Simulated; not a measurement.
# Te2Cu3Br8, PBE: a self-consistent calculation at fixed positions

Program: an electronic-structure code (development build), plane waves with its own PAW datasets. The cell is a known structure type with other elements put in, then strained and with its atoms displaced. It was generated, and needn't be a real material.

## Input

Lengths are in Å, energies in eV and positions fractional. Keys for the starting density, mixing and convergence are left out.

```yaml
crystal:
  lattice:
    - [-10.047192, -0.025292, -0.01723]
    - [-1.706594, -3.81635, 5.407796]
    - [-1.68723, 3.849983, 5.437606]
  atoms:
    - { symbol: Te, position: [0.766199, 0.655895, 0.665214] }
    - { symbol: Te, position: [0.226223, 0.361549, 0.34848] }
    - { symbol: Cu, position: [0.638738, 0.066454, 0.075465] }
    - { symbol: Cu, position: [0.362875, 0.899979, 0.911068] }
    - { symbol: Br, position: [0.620487, 0.383211, 0.810055] }
    - { symbol: Br, position: [0.369347, 0.22213, 0.606886] }
    - { symbol: Br, position: [0.353325, 0.603753, 0.21661] }
    - { symbol: Br, position: [0.633041, 0.771709, 0.396305] }
    - { symbol: Cu, position: [0.507464, 0.508245, 0.483093] }
    - { symbol: Br, position: [0.372727, 0.154758, 0.120357] }
    - { symbol: Br, position: [0.634419, 0.845697, 0.882726] }
    - { symbol: Br, position: [0.857053, 0.2332, 0.202526] }
    - { symbol: Br, position: [0.134961, 0.793149, 0.809346] }
kpoints:
  mp_grid: { grid: [2, 3, 3], shift: [0.5, 0.0, 0.5] }
magnetization:
  spin_polarized: false
scf:
  occupations: { method: fermi_dirac, width: 0.0101 }
  lower_state_search: "off"
hamiltonian:
  pseudopotentials: { kind: paw }
  xc: pbe
basis:
  ecutwfc: 420
```

## Result

- Free energy: -56092.8105 eV per cell, -4314.8316 eV per atom (its zero depends on the PAW datasets)
- Energy extrapolated to zero smearing: -56092.8091 eV per cell
- Valence electrons: 145
- k-points at the start of the run: 9
- Spin: not polarised

Electrons near each atom are the smooth valence density's integral over a sphere (radii in Å: Te 1.40, Cu 1.40, Br 1.40). The spheres may overlap, only waves up to 11 Å⁻¹ are summed, and the values aren't ionic charges.

| Atom | Electrons |
|---|---|
| Te 1 | 14.41 |
| Te 2 | 14.55 |
| Cu 3 | 18.66 |
| Cu 4 | 18.44 |
| Br 5 | 6.35 |
| Br 6 | 6.36 |
| Br 7 | 6.59 |
| Br 8 | 6.41 |
| Cu 9 | 18.53 |
| Br 10 | 6.21 |
| Br 11 | 6.35 |
| Br 12 | 5.97 |
| Br 13 | 5.97 |

Long-wave Fourier components of the smooth valence density, as its integral over the cell times exp(-iG·r), in electrons:

| h k l | d, Å | Re | Im |
|---|---|---|---|
| 1 0 0 | 9.594 | -55.6 | 0.86 |
| 0 0 1 | 6.284 | 4.83 | -0.33 |
| 0 1 0 | 6.238 | -1.94 | 4.42 |
| 1 1 0 | 5.711 | -11.1 | -0.74 |
| 1 0 1 | 5.710 | -12.3 | 1.26 |
| 1 1 1 | 5.470 | 16.4 | 0.35 |
| 0 1 1 | 5.426 | 23.7 | 5.28 |
| 1 0 -1 | 4.897 | 4.61 | 0.70 |
| 1 -1 0 | 4.853 | 5.28 | 4.06 |
| 2 0 0 | 4.797 | -17.0 | -2.87 |
| 2 1 1 | 4.279 | -2.15 | -7.49 |
| 1 -1 -1 | 4.216 | -88.6 | 1.52 |
| 2 1 0 | 4.176 | -8.49 | -1.11 |
| 2 0 1 | 4.161 | -12.6 | -0.29 |

This state isn't known to be the ground state.
